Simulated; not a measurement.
# Zn4As2O10Os, PBE +U: a self-consistent calculation at fixed positions

Program: an electronic-structure code (development build), plane waves with its own PAW datasets. The cell is a crystal's, with a point defect. It was generated, and needn't be a real material.

## Input

Lengths are in Å, energies in eV and positions fractional. Keys for the starting density, mixing and convergence are left out.

```yaml
crystal:
  lattice:
    - [5.992469, -0.053243, -0.088449]
    - [1.515496, 6.876116, -0.051448]
    - [-0.302886, -1.51787, 5.563105]
  atoms:
    - { symbol: Zn, position: [0.755704, 0.491248, 0.391717] }
    - { symbol: Zn, position: [0.258072, 0.498494, 0.600153] }
    - { symbol: Zn, position: [0.268565, 0.191242, 0.028089] }
    - { symbol: Zn, position: [0.742332, 0.819321, 0.976741] }
    - { symbol: As, position: [0.752132, 0.268036, 0.835056] }
    - { symbol: As, position: [0.24774, 0.720695, 0.166221] }
    - { symbol: O, position: [0.03454, 0.141319, 0.76421] }
    - { symbol: O, position: [0.962587, 0.867314, 0.23772] }
    - { symbol: O, position: [0.628756, 0.128507, 0.961659] }
    - { symbol: O, position: [0.388671, 0.876231, 0.060204] }
    - { symbol: O, position: [0.621871, 0.339044, 0.585827] }
    - { symbol: O, position: [0.384576, 0.668278, 0.40282] }
    - { symbol: O, position: [0.260596, 0.500884, 0.948469] }
    - { symbol: O, position: [0.756838, 0.498138, 0.043581] }
    - { symbol: O, position: [0.110349, 0.301195, 0.352442] }
    - { symbol: O, position: [0.892193, 0.699851, 0.645003] }
    - { symbol: Os, position: [0.328186, 0.136462, 0.563217], spin: 2.0 }
kpoints:
  mp_grid: { grid: [3, 3, 3], shift: [0.5, 0.5, 0.0] }
magnetization:
  spin_polarized: true
scf:
  occupations: { method: fermi_dirac }
hamiltonian:
  pseudopotentials: { kind: paw }
  xc: pbe
  hubbard:
    sites: [{ species: Os, l: d, u_eff: 2.99 }]
    projectors: all-electron-ortho-atomic
total_charge: -1
basis:
  ecutwfc: 420
```

## Result

- Free energy: -40026.3430 eV per cell, -2354.4908 eV per atom (its zero depends on the PAW datasets)
- Energy extrapolated to zero smearing: -40026.3165 eV per cell
- Valence electrons: 155
- k-points at the start of the run: 14
- Spin: collinear
- Total spin moment of the cell: about 2.9 μB

Electrons near each atom are the smooth valence density's integral over a sphere (radii in Å: Zn 1.40, As 1.40, O 0.95, Os 1.40). The spheres may overlap, only waves up to 11 Å⁻¹ are summed, and the values aren't ionic charges. The spin moments are the program's own, from other spheres that don't overlap.

| Atom | Electrons | Spin moment, μB |
|---|---|---|
| Zn 1 | 11.39 | 0.00 |
| Zn 2 | 11.60 | 0.00 |
| Zn 3 | 11.42 | 0.01 |
| Zn 4 | 11.41 | 0.00 |
| As 5 | 16.35 | 0.01 |
| As 6 | 16.43 | 0.00 |
| O 7 | 5.75 | 0.04 |
| O 8 | 5.65 | 0.01 |
| O 9 | 5.78 | 0.03 |
| O 10 | 5.71 | 0.02 |
| O 11 | 5.75 | 0.03 |
| O 12 | 5.82 | 0.00 |
| O 13 | 5.79 | 0.01 |
| O 14 | 5.73 | 0.01 |
| O 15 | 5.65 | 0.04 |
| O 16 | 5.55 | 0.00 |
| Os 17 | 14.64 | 1.61 |

Eigenvalues of the Hubbard occupation matrices (spin up; spin down):

- Os 17 5d: 0.86 0.93 0.96 0.98 0.99; 0.07 0.09 0.18 0.88 0.94

Long-wave Fourier components of the smooth valence density, as its integral over the cell times exp(-iG·r), in electrons:

| h k l | d, Å | Re | Im |
|---|---|---|---|
| 0 1 0 | 6.637 | -13.4 | -11.7 |
| 1 0 0 | 5.864 | -4.54 | -11.2 |
| 0 0 1 | 5.552 | 10.7 | 3.54 |
| 0 1 -1 | 4.963 | -10.2 | 5.24 |
| 1 1 0 | 4.899 | -0.60 | -0.97 |
| 1 1 -1 | 4.114 | 12.6 | 7.79 |
| 1 0 -1 | 4.048 | 11.8 | 11.8 |
| 1 -1 0 | 4.019 | -2.09 | -9.30 |
| 1 0 1 | 4.016 | -14.3 | 8.35 |
| 0 1 1 | 3.788 | 43.3 | 10.2 |
| 1 -1 1 | 3.529 | -9.27 | 12.3 |
| 1 1 1 | 3.349 | -10.7 | 0.02 |
| 0 2 0 | 3.319 | -20.1 | -8.79 |
| 0 2 -1 | 3.259 | -26.3 | 8.61 |

This state isn't known to be the ground state.
